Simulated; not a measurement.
# LuRu2, a composed functional: a self-consistent calculation at fixed positions

Program: an electronic-structure code (development build), plane waves with its own PAW datasets. The cell is a known structure type with other elements put in, at an estimated volume. It was generated, and needn't be a real material.

## Input

Lengths are in Å, energies in eV and positions fractional. Keys for the starting density, mixing and convergence are left out.

```yaml
crystal:
  lattice:
    - [0.0, 3.347869, 0.0]
    - [3.347869, 0.0, 0.0]
    - [1.673934, 1.673934, -4.106663]
  atoms:
    - { symbol: Lu, position: [0.0, 0.0, 0.0] }
    - { symbol: Ru, position: [0.333, 0.333, 0.334] }
    - { symbol: Ru, position: [0.667, 0.667, 0.666] }
kpoints:
  mp_grid: { grid: [4, 4, 3], shift: [0, 0, 0] }
magnetization:
  spin_polarized: false
scf:
  occupations: { method: fermi_dirac }
hamiltonian:
  pseudopotentials: { kind: paw }
  xc:
    exchange: pbe
    correlation: pbe
    exx: { coeff: 0.41, omega: 0.269 }
basis:
  ecutwfc: 420
```

## Result

The hybrid ran on the mesh above. Its free energy and density were then corrected to a 6×6×5 mesh, by adding the change that a PBE run showed between the two meshes.

- Free energy: -26493.9976 eV per cell, -8831.3325 eV per atom (its zero depends on the PAW datasets)
- Valence electrons: 57
- k-points at the start of the run: 17
- Spin: not polarised

Electrons near each atom are the smooth valence density's integral over a sphere (radii in Å: Lu 1.40, Ru 1.40). The spheres may overlap, only waves up to 11 Å⁻¹ are summed, and the values aren't ionic charges.

| Atom | Electrons |
|---|---|
| Lu 1 | 23.42 |
| Ru 2 | 15.41 |
| Ru 3 | 15.41 |

Long-wave Fourier components of the smooth valence density, as the integral over the cell of the density times exp(-iG·r), in electrons:

| h k l | d, Å | Re | Im |
|---|---|---|---|
| 0 0 1 | 4.107 | 7.86 | 0.00 |
| 0 1 0 | 3.100 | 7.59 | 0.00 |
| 0 1 1 | 3.100 | 7.59 | 0.00 |
| 1 0 0 | 3.100 | 7.59 | 0.00 |
| 1 0 1 | 3.100 | 7.59 | 0.00 |
| 1 1 1 | 2.367 | 29.4 | 0.00 |
| 1 -1 0 | 2.367 | 29.4 | 0.00 |
| 0 1 2 | 2.119 | 25.9 | 0.00 |
| 0 1 -1 | 2.119 | 25.9 | 0.00 |
| 1 0 2 | 2.119 | 25.9 | 0.00 |
| 1 0 -1 | 2.119 | 25.9 | 0.00 |
| 0 0 2 | 2.053 | 7.03 | 0.00 |
| 1 1 0 | 2.051 | 6.90 | 0.00 |
| 1 1 2 | 2.051 | 6.90 | 0.00 |

This state isn't known to be the ground state.
